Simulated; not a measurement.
# Hg10Pd4, PBE: a self-consistent calculation at fixed positions

Program: an electronic-structure code (development build), plane waves with its own PAW datasets. The cell is disordered. It was generated, and needn't be a real material.

## Input

Lengths are in Å, energies in eV and positions fractional. Keys for the starting density, mixing and convergence are left out.

```yaml
crystal:
  lattice:
    - [6.323962, 1.544026, 0.19051]
    - [0.763383, 6.79193, 0.846009]
    - [-0.130135, 0.644873, 6.726484]
  atoms:
    - { symbol: Hg, position: [0.179265, 0.051207, 0.549332] }
    - { symbol: Hg, position: [0.757448, 0.072342, 0.608962] }
    - { symbol: Hg, position: [0.585824, 0.837217, 0.439737] }
    - { symbol: Hg, position: [0.097439, 0.899477, 0.91943] }
    - { symbol: Hg, position: [0.778457, 0.417649, 0.816143] }
    - { symbol: Hg, position: [0.107617, 0.542281, 0.65964] }
    - { symbol: Hg, position: [0.217758, 0.399714, 0.322726] }
    - { symbol: Hg, position: [0.235073, 0.769983, 0.317471] }
    - { symbol: Pd, position: [0.844928, 0.714078, 0.134326] }
    - { symbol: Pd, position: [0.049201, 0.185434, 0.144582] }
    - { symbol: Pd, position: [0.637792, 0.454584, 0.344232] }
    - { symbol: Pd, position: [0.522974, 0.839183, 0.83372] }
    - { symbol: Hg, position: [0.377642, 0.50447, 0.962569] }
    - { symbol: Hg, position: [0.655662, 0.134377, 0.152173] }
kpoints:
  mp_grid: { grid: [3, 3, 3], shift: [0.0, 0.5, 0.0] }
magnetization:
  spin_polarized: false
scf:
  occupations: { method: fermi_dirac }
  lower_state_search: "off"
hamiltonian:
  pseudopotentials: { kind: paw }
  xc: pbe
basis:
  ecutwfc: 420
```

## Result

- Free energy: -166020.5041 eV per cell, -11858.6074 eV per atom (its zero depends on the PAW datasets)
- Energy extrapolated to zero smearing: -166020.4150 eV per cell
- Valence electrons: 272
- k-points at the start of the run: 14
- Spin: not polarised

Electrons near each atom are the smooth valence density's integral over a sphere (radii in Å: Hg 1.40, Pd 1.40). The spheres may overlap, only waves up to 11 Å⁻¹ are summed, and the values aren't ionic charges.

| Atom | Electrons |
|---|---|
| Hg 1 | 18.89 |
| Hg 2 | 18.71 |
| Hg 3 | 18.86 |
| Hg 4 | 18.88 |
| Hg 5 | 18.69 |
| Hg 6 | 18.72 |
| Hg 7 | 18.92 |
| Hg 8 | 18.90 |
| Pd 9 | 17.31 |
| Pd 10 | 17.38 |
| Pd 11 | 17.27 |
| Pd 12 | 17.31 |
| Hg 13 | 18.87 |
| Hg 14 | 18.77 |

Long-wave Fourier components of the smooth valence density, as its integral over the cell times exp(-iG·r), in electrons:

| h k l | d, Å | Re | Im |
|---|---|---|---|
| 0 0 1 | 6.595 | -1.84 | -17.0 |
| 0 1 0 | 6.311 | 1.56 | 12.5 |
| 1 0 0 | 6.106 | 5.25 | -2.46 |
| 1 1 0 | 5.427 | 19.0 | -3.31 |
| 0 1 1 | 5.150 | -19.5 | 6.45 |
| 1 0 -1 | 4.584 | 11.6 | 2.36 |
| 1 1 1 | 4.528 | 29.7 | 8.23 |
| 1 0 1 | 4.384 | -0.87 | 13.2 |
| 0 1 -1 | 4.135 | -2.53 | -3.41 |
| 1 1 -1 | 3.919 | 7.63 | 4.78 |
| 1 -1 0 | 3.783 | -8.18 | 21.2 |
| 1 -1 -1 | 3.529 | 12.6 | 5.28 |
| 1 2 0 | 3.309 | 9.01 | -32.0 |
| 0 0 2 | 3.298 | -9.36 | 9.42 |

This state isn't known to be the ground state.
